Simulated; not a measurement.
# K2P2Mn2, HSE06: a self-consistent calculation at fixed positions

Program: an electronic-structure code (development build), plane waves with its own PAW datasets. The cell matches entry 1521902 of the Crystallography Open Database, at 0.963 times its volume per atom.

## Input

Lengths are in Å, energies in eV and positions fractional. Keys for the starting density, mixing and convergence are left out.

```yaml
crystal:
  lattice:
    - [4.18209583, 0.0, 0.0]
    - [0.0, 4.18209583, 0.0]
    - [0.0, 0.0, 7.52188723]
  atoms:
    - { symbol: K, position: [0.0, 0.5, 0.644] }
    - { symbol: K, position: [0.5, 0.0, 0.356] }
    - { symbol: P, position: [0.0, 0.5, 0.182] }
    - { symbol: P, position: [0.5, 0.0, 0.818] }
    - { symbol: Mn, position: [0.0, 0.0, 0.0], spin: 4.5 }
    - { symbol: Mn, position: [0.5, 0.5, 0.0], spin: -4.5 }
kpoints:
  mp_grid: { grid: [4, 4, 3], shift: [0, 0, 0] }
magnetization:
  spin_polarized: true
scf:
  occupations: { method: fermi_dirac }
hamiltonian:
  pseudopotentials: { kind: paw }
  xc: hse06
basis:
  ecutwfc: 420
```

## Result

- Free energy: -12389.5648 eV per cell, -2064.9275 eV per atom (its zero depends on the PAW datasets)
- Energy extrapolated to zero smearing: -12389.5648 eV per cell
- Valence electrons: 58
- k-points at the start of the run: 12
- Spin: collinear
- Total spin moment of the cell: about 0.0 μB

Electrons near each atom are the smooth valence density's integral over a sphere (radii in Å: K 1.40, P 1.39, Mn 1.40). The spheres may overlap, only waves up to 11 Å⁻¹ are summed, and the values aren't ionic charges. The spin moments are the program's own, from other spheres that don't overlap.

| Atom | Electrons | Spin moment, μB |
|---|---|---|
| K 1 | 7.89 | 0.00 |
| K 2 | 7.89 | 0.00 |
| P 3 | 4.69 | 0.00 |
| P 4 | 4.69 | 0.00 |
| Mn 5 | 14.23 | 4.12 |
| Mn 6 | 14.23 | -4.12 |

Long-wave Fourier components of the smooth valence density, as its integral over the cell times exp(-iG·r), in electrons:

| h k l | d, Å | Re | Im |
|---|---|---|---|
| 0 0 1 | 7.522 | 21.8 | 0.00 |
| 0 0 2 | 3.761 | 16.5 | 0.00 |
| 0 1 1 | 3.655 | 0.00 | -4.37 |
| 0 1 -1 | 3.655 | 0.00 | 4.37 |
| 1 0 1 | 3.655 | 0.00 | 4.37 |
| 1 0 -1 | 3.655 | 0.00 | -4.37 |
| 1 1 0 | 2.957 | 6.87 | 0.00 |
| 1 -1 0 | 2.957 | 6.87 | 0.00 |
| 0 1 2 | 2.796 | 0.00 | 11.4 |
| 0 1 -2 | 2.796 | 0.00 | -11.4 |
| 1 0 2 | 2.796 | 0.00 | -11.4 |
| 1 0 -2 | 2.796 | 0.00 | 11.4 |
| 1 1 1 | 2.752 | 24.2 | 0.00 |
| 1 1 -1 | 2.752 | 24.2 | 0.00 |

This state isn't known to be the ground state.
